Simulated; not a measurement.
# In10Ti4, r2SCAN: a self-consistent calculation at fixed positions

Program: an electronic-structure code (development build), plane waves with its own PAW datasets. The cell is strained, with displaced atoms. It was generated, and needn't be a real material.

## Input

Lengths are in Å, energies in eV and positions fractional. Keys for the starting density, mixing and convergence are left out.

```yaml
crystal:
  lattice:
    - [9.899947, -0.006768, -0.088855]
    - [-0.006768, 10.141073, -0.033632]
    - [-0.026627, -0.010078, 2.988052]
  atoms:
    - { symbol: In, position: [0.019392, 0.498827, 0.997925] }
    - { symbol: In, position: [0.492059, 0.99214, 0.030473] }
    - { symbol: Ti, position: [0.18849, 0.687213, 0.450445] }
    - { symbol: Ti, position: [0.320719, 0.192963, 0.514578] }
    - { symbol: Ti, position: [0.817368, 0.3134, 0.481015] }
    - { symbol: Ti, position: [0.66751, 0.814062, 0.50851] }
    - { symbol: In, position: [0.067698, 0.203209, 0.989699] }
    - { symbol: In, position: [0.799208, 0.053946, 0.025158] }
    - { symbol: In, position: [0.933181, 0.788664, 0.013155] }
    - { symbol: In, position: [0.214195, 0.932026, 0.023628] }
    - { symbol: In, position: [0.55928, 0.284394, 0.028386] }
    - { symbol: In, position: [0.300698, 0.442537, 0.025139] }
    - { symbol: In, position: [0.445114, 0.706582, 0.996506] }
    - { symbol: In, position: [0.707009, 0.56317, 0.953937] }
kpoints:
  mp_grid: { grid: [2, 2, 6], shift: [0.5, 0.5, 0.0] }
magnetization:
  spin_polarized: false
scf:
  occupations: { method: fermi_dirac, width: 0.1095 }
  lower_state_search: "off"
hamiltonian:
  pseudopotentials: { kind: paw }
  xc: r2scan
basis:
  ecutwfc: 500
```

## Result

- Free energy: -66138.6489 eV per cell, -4724.1892 eV per atom (its zero depends on the PAW datasets)
- Energy extrapolated to zero smearing: -66138.4692 eV per cell
- Valence electrons: 178
- k-points at the start of the run: 12
- Spin: not polarised

Electrons near each atom are the smooth valence density's integral over a sphere (radii in Å: In 1.40, Ti 1.40). The spheres may overlap, only waves up to 11 Å⁻¹ are summed, and the values aren't ionic charges.

| Atom | Electrons |
|---|---|
| In 1 | 11.60 |
| In 2 | 11.65 |
| Ti 3 | 10.78 |
| Ti 4 | 10.76 |
| Ti 5 | 10.68 |
| Ti 6 | 10.80 |
| In 7 | 11.57 |
| In 8 | 11.53 |
| In 9 | 11.54 |
| In 10 | 11.58 |
| In 11 | 11.59 |
| In 12 | 11.59 |
| In 13 | 11.65 |
| In 14 | 11.53 |

Long-wave Fourier components of the smooth valence density, as its integral over the cell times exp(-iG·r), in electrons:

| h k l | d, Å | Re | Im |
|---|---|---|---|
| 0 1 0 | 10.141 | 0.16 | 1.76 |
| 1 0 0 | 9.899 | -2.88 | -2.50 |
| 1 -1 0 | 7.089 | -6.74 | 2.51 |
| 1 1 0 | 7.078 | -7.86 | -0.22 |
| 0 2 0 | 5.070 | -13.5 | 0.68 |
| 2 0 0 | 4.949 | -9.84 | -0.01 |
| 1 -2 0 | 4.516 | 6.29 | 0.76 |
| 1 2 0 | 4.510 | -3.18 | -2.25 |
| 2 -1 0 | 4.450 | -6.72 | 2.56 |
| 2 1 0 | 4.445 | 8.13 | 2.60 |
| 2 -2 0 | 3.544 | -9.52 | 1.51 |
| 2 2 0 | 3.539 | -11.7 | 0.76 |
| 0 3 0 | 3.380 | -0.87 | 3.23 |
| 3 0 0 | 3.300 | -1.58 | -0.77 |

This state isn't known to be the ground state.
